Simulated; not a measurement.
# O3I2Bi2Ba2, PBE: a self-consistent calculation at fixed positions

Program: an electronic-structure code (development build), plane waves with its own PAW datasets. The cell is a crystal's, with a point defect. It was generated, and needn't be a real material.

## Input

Lengths are in Å, energies in eV and positions fractional. Keys for the starting density, mixing and convergence are left out.

```yaml
crystal:
  lattice:
    - [6.173316, 0.023008, 0.050862]
    - [3.059991, -7.392626, 0.015495]
    - [-0.048945, -0.00825, -6.024221]
  atoms:
    - { symbol: O, position: [0.259431, 0.00539, 0.015847] }
    - { symbol: O, position: [0.764842, 0.989121, 0.501885] }
    - { symbol: O, position: [0.732525, 0.003734, 0.977485] }
    - { symbol: I, position: [0.755275, 0.502178, 0.739728] }
    - { symbol: I, position: [0.256838, 0.489438, 0.252786] }
    - { symbol: Bi, position: [0.059518, 0.859142, 0.751501] }
    - { symbol: Bi, position: [0.947362, 0.130989, 0.228266] }
    - { symbol: Ba, position: [0.401277, 0.201275, 0.765475] }
    - { symbol: Ba, position: [0.607861, 0.792802, 0.282026] }
kpoints:
  mp_grid: { grid: [3, 3, 3], shift: [0.0, 0.0, 0.0] }
magnetization:
  spin_polarized: true
scf:
  occupations: { method: methfessel_paxton, width: 0.2943 }
hamiltonian:
  pseudopotentials: { kind: paw }
  xc: pbe
total_charge: -1
basis:
  ecutwfc: 420
```

## Result

- Free energy: -53418.1829 eV per cell, -5935.3537 eV per atom (its zero depends on the PAW datasets)
- Energy extrapolated to zero smearing: -53418.1718 eV per cell
- Valence electrons: 103
- k-points at the start of the run: 14
- Spin: collinear, with every site's spin moment under 0.01 μB

Electrons near each atom are the smooth valence density's integral over a sphere (radii in Å: O 0.95, I 1.40, Bi 1.40, Ba 1.40). The spheres may overlap, only waves up to 11 Å⁻¹ are summed, and the values aren't ionic charges.

| Atom | Electrons |
|---|---|
| O 1 | 5.58 |
| O 2 | 5.59 |
| O 3 | 5.57 |
| I 4 | 15.15 |
| I 5 | 15.15 |
| Bi 6 | 12.71 |
| Bi 7 | 12.72 |
| Ba 8 | 7.43 |
| Ba 9 | 7.40 |

Long-wave Fourier components of the smooth valence density, as its integral over the cell times exp(-iG·r), in electrons:

| h k l | d, Å | Re | Im |
|---|---|---|---|
| 0 1 0 | 7.404 | 8.50 | -0.14 |
| 0 0 1 | 6.024 | 5.41 | 0.53 |
| 1 0 0 | 5.712 | 11.0 | 5.42 |
| 1 1 0 | 5.683 | 8.06 | 5.94 |
| 0 1 1 | 4.679 | 1.07 | -3.37 |
| 0 1 -1 | 4.667 | 13.5 | -3.52 |
| 1 0 -1 | 4.179 | 13.5 | -7.03 |
| 1 1 -1 | 4.163 | -7.20 | -3.90 |
| 1 0 1 | 4.112 | -12.8 | -5.76 |
| 1 1 1 | 4.105 | 8.51 | -4.67 |
| 1 -1 0 | 3.869 | 11.5 | 4.23 |
| 1 2 0 | 3.841 | 8.09 | 5.20 |
| 0 2 0 | 3.702 | 28.3 | 0.94 |
| 1 -1 -1 | 3.274 | -45.3 | -1.73 |

This state isn't known to be the ground state.
